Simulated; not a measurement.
# Fe4Sb4S4, r2SCAN: a self-consistent calculation at fixed positions

Program: an electronic-structure code (development build), plane waves with its own PAW datasets. The cell matches entry 9000017 of the Crystallography Open Database, at 0.993 times its volume per atom.

## Input

Lengths are in Å, energies in eV and positions fractional. Keys for the starting density, mixing and convergence are left out.

```yaml
crystal:
  lattice:
    - [6.006637, 0.0, 0.0]
    - [0.0, 5.916836, 0.0]
    - [2.262756, 0.0, 5.564141]
  atoms:
    - { symbol: Fe, position: [0.7, 0.015, 0.3] }
    - { symbol: Fe, position: [0.3, 0.515, 0.2] }
    - { symbol: Fe, position: [0.3, 0.985, 0.7] }
    - { symbol: Fe, position: [0.7, 0.485, 0.8] }
    - { symbol: Sb, position: [0.149, 0.131, 0.132] }
    - { symbol: Sb, position: [0.851, 0.631, 0.368] }
    - { symbol: Sb, position: [0.851, 0.869, 0.868] }
    - { symbol: Sb, position: [0.149, 0.369, 0.632] }
    - { symbol: S, position: [0.644, 0.145, 0.667] }
    - { symbol: S, position: [0.356, 0.645, 0.833] }
    - { symbol: S, position: [0.356, 0.855, 0.333] }
    - { symbol: S, position: [0.644, 0.355, 0.167] }
kpoints:
  mp_grid: { grid: [3, 3, 3], shift: [0.5, 0.5, 0.5] }
magnetization:
  spin_polarized: false
scf:
  occupations: { method: cold, width: 0.0201 }
  lower_state_search: "off"
hamiltonian:
  pseudopotentials: { kind: paw }
  xc: r2scan
basis:
  ecutwfc: 500
```

## Result

- Free energy: -47566.3165 eV per cell, -3963.8597 eV per atom (its zero depends on the PAW datasets)
- Energy extrapolated to zero smearing: -47566.3165 eV per cell
- Valence electrons: 148
- k-points at the start of the run: 10
- Spin: not polarised

Electrons near each atom are the smooth valence density's integral over a sphere (radii in Å: Fe 1.40, Sb 1.40, S 1.32). The spheres may overlap, only waves up to 11 Å⁻¹ are summed, and the values aren't ionic charges.

| Atom | Electrons |
|---|---|
| Fe 1 | 16.39 |
| Fe 2 | 16.39 |
| Fe 3 | 16.39 |
| Fe 4 | 16.39 |
| Sb 5 | 13.21 |
| Sb 6 | 13.21 |
| Sb 7 | 13.21 |
| Sb 8 | 13.21 |
| S 9 | 5.58 |
| S 10 | 5.58 |
| S 11 | 5.58 |
| S 12 | 5.58 |

Long-wave Fourier components of the smooth valence density, as its integral over the cell times exp(-iG·r), in electrons:

| h k l | d, Å | Re | Im |
|---|---|---|---|
| 1 0 0 | 5.564 | 0.30 | 0.00 |
| 0 1 1 | 4.053 | -0.81 | 0.00 |
| 0 1 -1 | 4.053 | -0.81 | 0.00 |
| 1 1 0 | 4.053 | -11.7 | 0.00 |
| 1 -1 0 | 4.053 | 11.7 | 0.00 |
| 1 1 1 | 3.812 | 42.7 | 0.00 |
| 1 -1 1 | 3.812 | 42.7 | 0.00 |
| 1 0 2 | 2.977 | -34.1 | 0.00 |
| 0 2 0 | 2.958 | 39.8 | 0.00 |
| 1 1 -1 | 2.917 | -7.28 | 0.00 |
| 1 -1 -1 | 2.917 | -7.28 | 0.00 |
| 0 0 2 | 2.782 | -43.2 | 0.00 |
| 2 0 0 | 2.782 | -47.8 | 0.00 |
| 1 1 2 | 2.659 | -15.0 | 0.00 |

This state isn't known to be the ground state.
